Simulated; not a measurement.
# GaKCs2F6, PBE with spin-orbit coupling: a self-consistent calculation at fixed positions

Program: an electronic-structure code (development build), plane waves with its own PAW datasets. The cell is a known structure type with other elements put in, at an estimated volume. It was generated, and needn't be a real material.

## Input

Lengths are in Å, energies in eV and positions fractional. Keys for the starting density, mixing and convergence are left out.

```yaml
crystal:
  lattice:
    - [0.0, 6.489989, 0.0]
    - [6.489989, 0.0, 0.0]
    - [3.244994, 3.244994, -4.599204]
  atoms:
    - { symbol: Ga, position: [0.0, 0.0, 0.0] }
    - { symbol: K, position: [0.5, 0.5, 0.0] }
    - { symbol: Cs, position: [0.75, 0.25, 0.5] }
    - { symbol: Cs, position: [0.25, 0.75, 0.5] }
    - { symbol: F, position: [0.261, 0.807, 0.0] }
    - { symbol: F, position: [0.807, 0.739, 0.0] }
    - { symbol: F, position: [0.739, 0.193, 0.0] }
    - { symbol: F, position: [0.193, 0.261, 0.0] }
    - { symbol: F, position: [0.214, 0.214, 0.572] }
    - { symbol: F, position: [0.786, 0.786, 0.428] }
kpoints:
  mp_grid: { grid: [4, 4, 4], shift: [0.0, 0.0, 0.5] }
magnetization:
  noncollinear: true
  spin_orbit: true
scf:
  occupations: { method: fermi_dirac, width: 0.0123 }
hamiltonian:
  pseudopotentials: { kind: paw_fr }
  xc: pbe
basis:
  ecutwfc: 420
```

## Result

- Free energy: -21532.0129 eV per cell, -2153.2013 eV per atom (its zero depends on the PAW datasets)
- Energy extrapolated to zero smearing: -21532.0129 eV per cell
- Valence electrons: 82
- k-points at the start of the run: 64 (the crystal's symmetry wasn't imposed)
- Spin: spinor wavefunctions, with every site's spin moment under 0.01 μB

Electrons near each atom are the smooth valence density's integral over a sphere (radii in Å: Ga 1.40, K 1.40, Cs 1.40, F 0.96). The spheres may overlap, only waves up to 11 Å⁻¹ are summed, and the values aren't ionic charges.

| Atom | Electrons |
|---|---|
| Ga 1 | 12.08 |
| K 2 | 7.87 |
| Cs 3 | 6.70 |
| Cs 4 | 6.70 |
| F 5 | 6.67 |
| F 6 | 6.67 |
| F 7 | 6.67 |
| F 8 | 6.67 |
| F 9 | 6.68 |
| F 10 | 6.68 |

Long-wave Fourier components of the smooth valence density, as its integral over the cell times exp(-iG·r), in electrons:

| h k l | d, Å | Re | Im |
|---|---|---|---|
| 0 1 0 | 5.303 | 10.5 | 0.00 |
| 1 0 0 | 5.303 | 10.5 | 0.00 |
| 0 1 1 | 5.303 | 10.5 | 0.00 |
| 1 0 1 | 5.303 | 10.5 | 0.00 |
| 0 0 1 | 4.599 | 20.7 | 0.00 |
| 1 -1 0 | 4.589 | 18.6 | 0.00 |
| 1 1 1 | 4.589 | 18.6 | 0.00 |
| 1 1 0 | 3.249 | 10.7 | 0.00 |
| 1 -1 1 | 3.249 | 10.7 | 0.00 |
| 1 -1 -1 | 3.249 | 10.7 | 0.00 |
| 1 1 2 | 3.249 | 10.7 | 0.00 |
| 0 2 1 | 3.245 | 13.0 | 0.00 |
| 2 0 1 | 3.245 | 13.0 | 0.00 |
| 0 1 -1 | 2.772 | 0.16 | 0.00 |

This state isn't known to be the ground state.
